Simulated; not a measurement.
# KBe8O9, r2SCAN: a self-consistent calculation at fixed positions

Program: an electronic-structure code (development build), plane waves with its own PAW datasets. The cell is a slab in vacuum. It was generated, and needn't be a real material.

## Input

Lengths are in Å, energies in eV and positions fractional. Keys for the starting density, mixing and convergence are left out.

```yaml
crystal:
  lattice:
    - [8.12512755, 0.0, 0.0]
    - [-4.06256378, 7.03656687, 0.0]
    - [0.0, 0.0, 12.0]
  atoms:
    - { symbol: K, position: [0.0, 0.0, 0.5] }
    - { symbol: Be, position: [0.0, 0.333333333, 0.5] }
    - { symbol: Be, position: [0.0, 0.666666667, 0.5] }
    - { symbol: Be, position: [0.333333333, 0.0, 0.5] }
    - { symbol: Be, position: [0.333333333, 0.333333333, 0.5] }
    - { symbol: Be, position: [0.333333333, 0.666666667, 0.5] }
    - { symbol: Be, position: [0.666666667, 0.0, 0.5] }
    - { symbol: Be, position: [0.666666667, 0.333333333, 0.5] }
    - { symbol: Be, position: [0.666666667, 0.666666667, 0.5] }
    - { symbol: O, position: [0.116982804, 0.233965609, 0.5], spin: 0.3333 }
    - { symbol: O, position: [0.111111111, 0.555555556, 0.5] }
    - { symbol: O, position: [0.116982804, 0.883017196, 0.5], spin: 0.3333 }
    - { symbol: O, position: [0.444444444, 0.222222222, 0.5] }
    - { symbol: O, position: [0.444444444, 0.555555556, 0.5] }
    - { symbol: O, position: [0.444444444, 0.888888889, 0.5] }
    - { symbol: O, position: [0.777777778, 0.222222222, 0.5] }
    - { symbol: O, position: [0.777777778, 0.555555556, 0.5] }
    - { symbol: O, position: [0.766034391, 0.883017196, 0.5], spin: 0.3333 }
kpoints:
  mp_grid: { grid: [3, 3, 1], shift: [0.0, 0.0, 0.0] }
magnetization:
  spin_polarized: true
scf:
  occupations: { method: fermi_dirac }
hamiltonian:
  pseudopotentials: { kind: paw }
  xc: r2scan
basis:
  ecutwfc: 500
```

## Result

- Free energy: -7414.6446 eV per cell, -411.9247 eV per atom (its zero depends on the PAW datasets)
- Energy extrapolated to zero smearing: -7414.5910 eV per cell
- Valence electrons: 79
- k-points at the start of the run: 3
- Spin: collinear
- Total spin moment of the cell: about 1.0 μB

Electrons near each atom are the smooth valence density's integral over a sphere (radii in Å: K 1.40, Be 1.31, O 0.95). The spheres may overlap, only waves up to 11 Å⁻¹ are summed, and the values aren't ionic charges. The spin moments are the program's own, from other spheres that don't overlap.

| Atom | Electrons | Spin moment, μB |
|---|---|---|
| K 1 | 11.39 | 0.22 |
| Be 2 | 4.62 | 0.00 |
| Be 3 | 4.62 | 0.00 |
| Be 4 | 4.62 | 0.00 |
| Be 5 | 4.62 | 0.00 |
| Be 6 | 4.42 | 0.00 |
| Be 7 | 4.62 | 0.00 |
| Be 8 | 4.41 | 0.00 |
| Be 9 | 4.62 | 0.00 |
| O 10 | 6.07 | 0.17 |
| O 11 | 5.93 | 0.01 |
| O 12 | 6.07 | 0.17 |
| O 13 | 5.93 | 0.00 |
| O 14 | 5.93 | 0.01 |
| O 15 | 5.93 | 0.01 |
| O 16 | 5.93 | 0.00 |
| O 17 | 5.93 | 0.00 |
| O 18 | 6.07 | 0.17 |

Long-wave Fourier components of the smooth valence density, as its integral over the cell times exp(-iG·r), in electrons:

| h k l | d, Å | Re | Im |
|---|---|---|---|
| 0 0 1 | 12.000 | -76.6 | 0.00 |
| 1 0 0 | 7.037 | 5.65 | -0.33 |
| 0 1 0 | 7.037 | 5.65 | 0.33 |
| 1 -1 0 | 7.037 | 5.65 | 0.33 |
| 1 0 1 | 6.070 | -5.52 | 0.32 |
| 1 0 -1 | 6.070 | -5.52 | 0.32 |
| 0 1 1 | 6.070 | -5.52 | -0.32 |
| 0 1 -1 | 6.070 | -5.52 | -0.32 |
| 1 -1 1 | 6.070 | -5.52 | -0.32 |
| 1 -1 -1 | 6.070 | -5.52 | -0.32 |
| 0 0 2 | 6.000 | 70.1 | 0.00 |
| 1 0 2 | 4.566 | 5.13 | -0.28 |
| 1 0 -2 | 4.566 | 5.13 | -0.28 |
| 1 -1 2 | 4.566 | 5.13 | 0.28 |

This state isn't known to be the ground state.
